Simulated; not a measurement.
# Mg2Cr4O8, r2SCAN: a self-consistent calculation at fixed positions

Program: an electronic-structure code (development build), plane waves with its own PAW datasets. The cell is disordered. It was generated, and needn't be a real material.

## Input

Lengths are in Å, energies in eV and positions fractional. Keys for the starting density, mixing and convergence are left out.

```yaml
crystal:
  lattice:
    - [5.752005, 0.058, 0.748734]
    - [-0.360282, 5.292532, -0.269458]
    - [1.161103, 0.163204, 5.13174]
  atoms:
    - { symbol: Mg, position: [0.899535, 0.421757, 0.202413] }
    - { symbol: Mg, position: [0.035596, 0.446253, 0.644977] }
    - { symbol: Cr, position: [0.147361, 0.945069, 0.599443] }
    - { symbol: Cr, position: [0.333021, 0.258588, 0.87887] }
    - { symbol: Cr, position: [0.720772, 0.084597, 0.937928] }
    - { symbol: Cr, position: [0.375753, 0.746477, 0.938317] }
    - { symbol: O, position: [0.894885, 0.056343, 0.389244] }
    - { symbol: O, position: [0.030903, 0.977047, 0.042627] }
    - { symbol: O, position: [0.467868, 0.209605, 0.426295] }
    - { symbol: O, position: [0.751531, 0.796734, 0.211801] }
    - { symbol: O, position: [0.533421, 0.439572, 0.138828] }
    - { symbol: O, position: [0.638495, 0.537125, 0.599947] }
    - { symbol: O, position: [0.496512, 0.767453, 0.496209] }
    - { symbol: O, position: [0.041277, 0.783093, 0.282859] }
kpoints:
  mp_grid: { grid: [4, 4, 4], shift: [0.0, 0.5, 0.5] }
magnetization:
  spin_polarized: false
scf:
  occupations: { method: methfessel_paxton, width: 0.1758 }
  lower_state_search: "off"
hamiltonian:
  pseudopotentials: { kind: paw }
  xc: r2scan
basis:
  ecutwfc: 500
```

## Result

- Free energy: -21901.9708 eV per cell, -1564.4265 eV per atom (its zero depends on the PAW datasets)
- Energy extrapolated to zero smearing: -21901.9714 eV per cell
- Valence electrons: 124
- k-points at the start of the run: 32
- Spin: not polarised

Electrons near each atom are the smooth valence density's integral over a sphere (radii in Å: Mg 1.40, Cr 1.40, O 0.95). The spheres may overlap, only waves up to 11 Å⁻¹ are summed, and the values aren't ionic charges.

| Atom | Electrons |
|---|---|
| Mg 1 | 9.34 |
| Mg 2 | 9.00 |
| Cr 3 | 13.39 |
| Cr 4 | 13.31 |
| Cr 5 | 13.23 |
| Cr 6 | 13.18 |
| O 7 | 5.53 |
| O 8 | 5.65 |
| O 9 | 5.45 |
| O 10 | 5.51 |
| O 11 | 5.48 |
| O 12 | 5.51 |
| O 13 | 5.47 |
| O 14 | 5.66 |

Long-wave Fourier components of the smooth valence density, as the integral over the cell of the density times exp(-iG·r), in electrons:

| h k l | d, Å | Re | Im |
|---|---|---|---|
| 1 0 0 | 5.436 | 1.07 | -3.11 |
| 0 1 0 | 5.300 | 9.74 | -0.34 |
| 0 0 1 | 4.941 | 8.26 | 3.96 |
| 1 0 1 | 4.508 | 8.50 | -6.04 |
| 1 -1 0 | 3.905 | 2.87 | -2.88 |
| 1 1 0 | 3.694 | 11.5 | -2.22 |
| 0 1 -1 | 3.636 | -3.42 | -8.89 |
| 0 1 1 | 3.592 | 8.48 | -2.45 |
| 1 -1 1 | 3.535 | -7.72 | 10.2 |
| 1 1 1 | 3.341 | 7.25 | 9.12 |
| 1 0 -1 | 3.156 | -27.8 | 8.91 |
| 2 0 1 | 2.827 | -6.98 | 6.75 |
| 1 -1 -1 | 2.741 | 1.64 | 13.0 |
| 2 0 0 | 2.718 | 8.33 | 4.68 |

This state isn't known to be the ground state. Spin polarisation was switched off, and a magnetic state may lie much lower.
